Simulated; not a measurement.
# Cd3Nb, a composed functional: a self-consistent calculation at fixed positions

Program: an electronic-structure code (development build), plane waves with its own PAW datasets. The cell matches entry 2310296 of the Crystallography Open Database, at 1.040 times its volume per atom.

## Input

Lengths are in Å, energies in eV and positions fractional. Keys for the starting density, mixing and convergence are left out.

```yaml
crystal:
  lattice:
    - [4.270738, 0.0, 0.0]
    - [0.0, 4.270738, 0.0]
    - [0.0, 0.0, 4.270738]
  atoms:
    - { symbol: Cd, position: [0.0, 0.5, 0.5] }
    - { symbol: Cd, position: [0.5, 0.0, 0.5] }
    - { symbol: Cd, position: [0.5, 0.5, 0.0] }
    - { symbol: Nb, position: [0.0, 0.0, 0.0] }
kpoints:
  mp_grid: { grid: [4, 4, 4], shift: [0.0, 0.0, 0.0] }
magnetization:
  spin_polarized: false
scf:
  occupations: { method: fermi_dirac }
  lower_state_search: "off"
hamiltonian:
  pseudopotentials: { kind: paw }
  xc: { exchange: b88, correlation: lyp }
basis:
  ecutwfc: 420
```

## Result

- Free energy: -29374.3476 eV per cell, -7343.5869 eV per atom (its zero depends on the PAW datasets)
- Energy extrapolated to zero smearing: -29374.3271 eV per cell
- Valence electrons: 73
- k-points at the start of the run: 10
- Spin: not polarised

Electrons near each atom are the smooth valence density's integral over a sphere (radii in Å: Cd 1.40, Nb 1.40). The spheres may overlap, only waves up to 11 Å⁻¹ are summed, and the values aren't ionic charges.

| Atom | Electrons |
|---|---|
| Cd 1 | 18.93 |
| Cd 2 | 18.93 |
| Cd 3 | 18.93 |
| Nb 4 | 11.18 |

Long-wave Fourier components of the smooth valence density, as its integral over the cell times exp(-iG·r), in electrons:

| h k l | d, Å | Re | Im |
|---|---|---|---|
| 0 0 1 | 4.271 | -6.94 | 0.00 |
| 0 1 0 | 4.271 | -6.94 | 0.00 |
| 1 0 0 | 4.271 | -6.94 | 0.00 |
| 0 1 1 | 3.020 | -6.79 | 0.00 |
| 0 1 -1 | 3.020 | -6.79 | 0.00 |
| 1 0 1 | 3.020 | -6.79 | 0.00 |
| 1 0 -1 | 3.020 | -6.79 | 0.00 |
| 1 1 0 | 3.020 | -6.79 | 0.00 |
| 1 -1 0 | 3.020 | -6.79 | 0.00 |
| 1 1 1 | 2.466 | 39.8 | 0.00 |
| 1 1 -1 | 2.466 | 39.8 | 0.00 |
| 1 -1 1 | 2.466 | 39.8 | 0.00 |
| 1 -1 -1 | 2.466 | 39.8 | 0.00 |
| 0 0 2 | 2.135 | 34.0 | 0.00 |

This state isn't known to be the ground state.
